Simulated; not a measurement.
# O4Nb4Ir4, a composed functional: a self-consistent calculation at fixed positions

Program: an electronic-structure code (development build), plane waves with its own PAW datasets. The cell is a known structure type with other elements put in, at an estimated volume. It was generated, and needn't be a real material.

## Input

Lengths are in Å, energies in eV and positions fractional. Keys for the starting density, mixing and convergence are left out.

```yaml
crystal:
  lattice:
    - [5.95511795, 0.0, 0.0]
    - [0.0, 3.53409886, 0.0]
    - [0.0, 0.0, 6.78262451]
  atoms:
    - { symbol: O, position: [0.7327, 0.25, 0.3772] }
    - { symbol: O, position: [0.7673, 0.75, 0.8772] }
    - { symbol: O, position: [0.2327, 0.25, 0.1228] }
    - { symbol: O, position: [0.2673, 0.75, 0.6228] }
    - { symbol: Nb, position: [0.97618, 0.25, 0.6721] }
    - { symbol: Nb, position: [0.52382, 0.75, 0.1721] }
    - { symbol: Nb, position: [0.47618, 0.25, 0.8279] }
    - { symbol: Nb, position: [0.02382, 0.75, 0.3279] }
    - { symbol: Ir, position: [0.35459, 0.25, 0.43558] }
    - { symbol: Ir, position: [0.14541, 0.75, 0.93558] }
    - { symbol: Ir, position: [0.85459, 0.25, 0.06442] }
    - { symbol: Ir, position: [0.64541, 0.75, 0.56442] }
kpoints:
  mp_grid: { grid: [3, 5, 3], shift: [0.5, 0.0, 0.0] }
magnetization:
  spin_polarized: false
scf:
  occupations: { method: fermi_dirac }
  lower_state_search: "off"
hamiltonian:
  pseudopotentials: { kind: paw }
  xc:
    exchange: { pbe: { weight: 1.0, kappa: 0.964, mu: 0.2048 } }
    correlation: pbesol
basis:
  ecutwfc: 420
```

## Result

- Free energy: -68197.3223 eV per cell, -5683.1102 eV per atom (its zero depends on the PAW datasets)
- Energy extrapolated to zero smearing: -68197.1554 eV per cell
- Valence electrons: 144
- k-points at the start of the run: 12
- Spin: not polarised

Electrons near each atom are the smooth valence density's integral over a sphere (radii in Å: O 0.95, Nb 1.40, Ir 1.40). The spheres may overlap, only waves up to 11 Å⁻¹ are summed, and the values aren't ionic charges.

| Atom | Electrons |
|---|---|
| O 1 | 5.64 |
| O 2 | 5.64 |
| O 3 | 5.64 |
| O 4 | 5.64 |
| Nb 5 | 11.52 |
| Nb 6 | 11.52 |
| Nb 7 | 11.52 |
| Nb 8 | 11.52 |
| Ir 9 | 16.42 |
| Ir 10 | 16.42 |
| Ir 11 | 16.42 |
| Ir 12 | 16.42 |

Long-wave Fourier components of the smooth valence density, as its integral over the cell times exp(-iG·r), in electrons:

| h k l | d, Å | Re | Im |
|---|---|---|---|
| 1 0 1 | 4.475 | 13.7 | 0.00 |
| 1 0 -1 | 4.475 | 13.7 | 0.00 |
| 0 0 2 | 3.391 | 14.0 | 0.00 |
| 0 1 1 | 3.134 | -3.52 | 0.00 |
| 0 1 -1 | 3.134 | 3.52 | 0.00 |
| 2 0 0 | 2.978 | -1.30 | 0.00 |
| 1 0 2 | 2.947 | 8.89 | 0.00 |
| 1 0 -2 | 2.947 | -8.89 | 0.00 |
| 1 1 1 | 2.773 | 13.4 | 0.00 |
| 1 1 -1 | 2.773 | 13.4 | 0.00 |
| 1 -1 1 | 2.773 | -13.4 | 0.00 |
| 1 -1 -1 | 2.773 | -13.4 | 0.00 |
| 2 0 1 | 2.726 | 5.09 | 0.00 |
| 2 0 -1 | 2.726 | -5.09 | 0.00 |

This state isn't known to be the ground state.
